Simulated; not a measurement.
# Cu4BaAs2, PBE: a self-consistent calculation at fixed positions

Program: an electronic-structure code (development build), plane waves with its own PAW datasets. The cell matches entry 1521018 of the Crystallography Open Database, at 1.036 times its volume per atom.

## Input

Lengths are in Å, energies in eV and positions fractional. Keys for the starting density, mixing and convergence are left out.

```yaml
crystal:
  lattice:
    - [2.14202531, 1.23669836, 8.2547706]
    - [-2.14202531, 1.23669836, 8.2547706]
    - [0.0, -2.47339673, 8.2547706]
  atoms:
    - { symbol: Cu, position: [0.1438, 0.1438, 0.1438], spin: 1, spin_axis: [-0.96725, 0.06343, 0.24577] }
    - { symbol: Cu, position: [0.8562, 0.8562, 0.8562], spin: 1, spin_axis: [0.28467, -0.93319, -0.21934] }
    - { symbol: Cu, position: [0.4423, 0.4423, 0.4423], spin: 1, spin_axis: [0.84838, -0.34417, 0.40224] }
    - { symbol: Cu, position: [0.5577, 0.5577, 0.5577], spin: 1, spin_axis: [-0.58157, -0.58524, -0.56504] }
    - { symbol: Ba, position: [0.0, 0.0, 0.0] }
    - { symbol: As, position: [0.2436, 0.2436, 0.2436] }
    - { symbol: As, position: [0.7564, 0.7564, 0.7564] }
kpoints:
  mp_grid: { grid: [5, 5, 5], shift: [0.5, 0.5, 0.5] }
magnetization:
  noncollinear: true
  spin_orbit: false
scf:
  occupations: { method: fermi_dirac, width: 0.0167 }
hamiltonian:
  pseudopotentials: { kind: paw }
  xc: pbe
basis:
  ecutwfc: 420
```

## Result

- Free energy: -42164.7986 eV per cell, -6023.5427 eV per atom (its zero depends on the PAW datasets)
- Energy extrapolated to zero smearing: -42164.7970 eV per cell
- Valence electrons: 116
- k-points at the start of the run: 35
- Spin: spinor wavefunctions, with every site's spin moment under 0.01 μB

Electrons near each atom are the smooth valence density's integral over a sphere (radii in Å: Cu 1.40, Ba 1.40, As 1.40). The spheres may overlap, only waves up to 11 Å⁻¹ are summed, and the values aren't ionic charges.

| Atom | Electrons |
|---|---|
| Cu 1 | 18.55 |
| Cu 2 | 18.55 |
| Cu 3 | 18.59 |
| Cu 4 | 18.59 |
| Ba 5 | 7.44 |
| As 6 | 14.21 |
| As 7 | 14.21 |

Long-wave Fourier components of the smooth valence density, as its integral over the cell times exp(-iG·r), in electrons:

| h k l | d, Å | Re | Im |
|---|---|---|---|
| 1 1 1 | 8.255 | -45.1 | 0.00 |
| 2 2 2 | 4.127 | -15.2 | 0.00 |
| 0 0 1 | 3.669 | -4.38 | 0.00 |
| 0 1 0 | 3.669 | -4.38 | 0.00 |
| 1 0 0 | 3.669 | -4.38 | 0.00 |
| 1 1 0 | 3.554 | -1.68 | 0.00 |
| 0 1 1 | 3.554 | -1.68 | 0.00 |
| 1 0 1 | 3.554 | -1.68 | 0.00 |
| 1 2 1 | 3.182 | 1.42 | 0.00 |
| 1 1 2 | 3.182 | 1.42 | 0.00 |
| 2 1 1 | 3.182 | 1.42 | 0.00 |
| 2 2 1 | 2.969 | 8.62 | 0.00 |
| 1 2 2 | 2.969 | 8.62 | 0.00 |
| 2 1 2 | 2.969 | 8.62 | 0.00 |

This state isn't known to be the ground state.
